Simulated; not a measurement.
# C2B4Li4Ir2Ba2O6, PBE: a self-consistent calculation at fixed positions

Program: an electronic-structure code (development build), plane waves with its own PAW datasets. The cell is a stack of two films. It was generated, and needn't be a real material.

## Input

Lengths are in Å, energies in eV and positions fractional. Keys for the starting density, mixing and convergence are left out.

```yaml
crystal:
  lattice:
    - [4.054195, -0.018163, -0.018774]
    - [0.018163, -4.021683, -0.006968]
    - [-0.073386, 0.027236, 15.792853]
  atoms:
    - { symbol: C, position: [0.492192, 0.548306, 0.378216] }
    - { symbol: C, position: [0.042277, 0.980717, 0.186178] }
    - { symbol: B, position: [0.519734, 0.786549, 0.302374] }
    - { symbol: B, position: [0.738916, 0.000995, 0.270233] }
    - { symbol: B, position: [0.503123, 0.260244, 0.332276] }
    - { symbol: B, position: [0.277545, 0.030963, 0.261326] }
    - { symbol: Li, position: [0.994464, 0.546312, 0.074896] }
    - { symbol: Li, position: [0.501509, 0.015647, 0.061147] }
    - { symbol: Li, position: [0.00564, 0.013904, 0.368567] }
    - { symbol: Li, position: [0.502784, 0.544251, 0.181295] }
    - { symbol: Ir, position: [0.587036, 0.59136, 0.673025] }
    - { symbol: Ir, position: [0.622198, 0.621845, 0.921957] }
    - { symbol: Ba, position: [0.069797, 0.06448, 0.550527] }
    - { symbol: Ba, position: [0.112505, 0.114858, 0.791156] }
    - { symbol: O, position: [0.601897, 0.078417, 0.66675] }
    - { symbol: O, position: [0.639562, 0.05562, 0.92249] }
    - { symbol: O, position: [0.161255, 0.603034, 0.674138] }
    - { symbol: O, position: [0.140051, 0.567257, 0.918488] }
    - { symbol: O, position: [0.638414, 0.603414, 0.539778] }
    - { symbol: O, position: [0.59299, 0.555038, 0.799813] }
kpoints:
  mp_grid: { grid: [5, 5, 2], shift: [0.5, 0.5, 0.0] }
magnetization:
  spin_polarized: false
scf:
  occupations: { method: fermi_dirac }
  lower_state_search: "off"
hamiltonian:
  pseudopotentials: { kind: paw }
  xc: pbe
basis:
  ecutwfc: 420
```

## Result

- Free energy: -41108.9917 eV per cell, -2055.4496 eV per atom (its zero depends on the PAW datasets)
- Energy extrapolated to zero smearing: -41108.8266 eV per cell
- Valence electrons: 122
- k-points at the start of the run: 26
- Spin: not polarised

Electrons near each atom are the smooth valence density's integral over a sphere (radii in Å: C 1.06, B 1.15, Li 1.40, Ir 1.40, Ba 1.40, O 0.95). The spheres may overlap, only waves up to 11 Å⁻¹ are summed, and the values aren't ionic charges.

| Atom | Electrons |
|---|---|
| C 1 | 4.06 |
| C 2 | 3.69 |
| B 3 | 4.16 |
| B 4 | 3.69 |
| B 5 | 3.82 |
| B 6 | 3.75 |
| Li 7 | 2.57 |
| Li 8 | 2.56 |
| Li 9 | 3.26 |
| Li 10 | 2.75 |
| Ir 11 | 16.76 |
| Ir 12 | 16.59 |
| Ba 13 | 7.42 |
| Ba 14 | 7.45 |
| O 15 | 5.74 |
| O 16 | 5.79 |
| O 17 | 5.88 |
| O 18 | 5.65 |
| O 19 | 5.55 |
| O 20 | 5.76 |

Long-wave Fourier components of the smooth valence density, as its integral over the cell times exp(-iG·r), in electrons:

| h k l | d, Å | Re | Im |
|---|---|---|---|
| 0 0 1 | 15.792 | 1.38 | 33.3 |
| 0 0 2 | 7.896 | -9.95 | 2.57 |
| 0 0 3 | 5.264 | 15.5 | 22.8 |
| 1 0 0 | 4.054 | -24.1 | 14.3 |
| 0 1 0 | 4.021 | -14.3 | 17.2 |
| 0 0 4 | 3.948 | -11.5 | 17.9 |
| 1 0 -1 | 3.935 | 7.40 | 13.3 |
| 1 0 1 | 3.918 | -9.39 | -7.34 |
| 0 1 -1 | 3.900 | 4.10 | 21.1 |
| 0 1 1 | 3.894 | -11.2 | -14.0 |
| 1 0 -2 | 3.620 | 6.00 | 7.91 |
| 1 0 2 | 3.593 | 1.17 | 1.59 |
| 0 1 -2 | 3.588 | -3.05 | 3.86 |
| 0 1 2 | 3.579 | -2.31 | 1.14 |

This state isn't known to be the ground state.
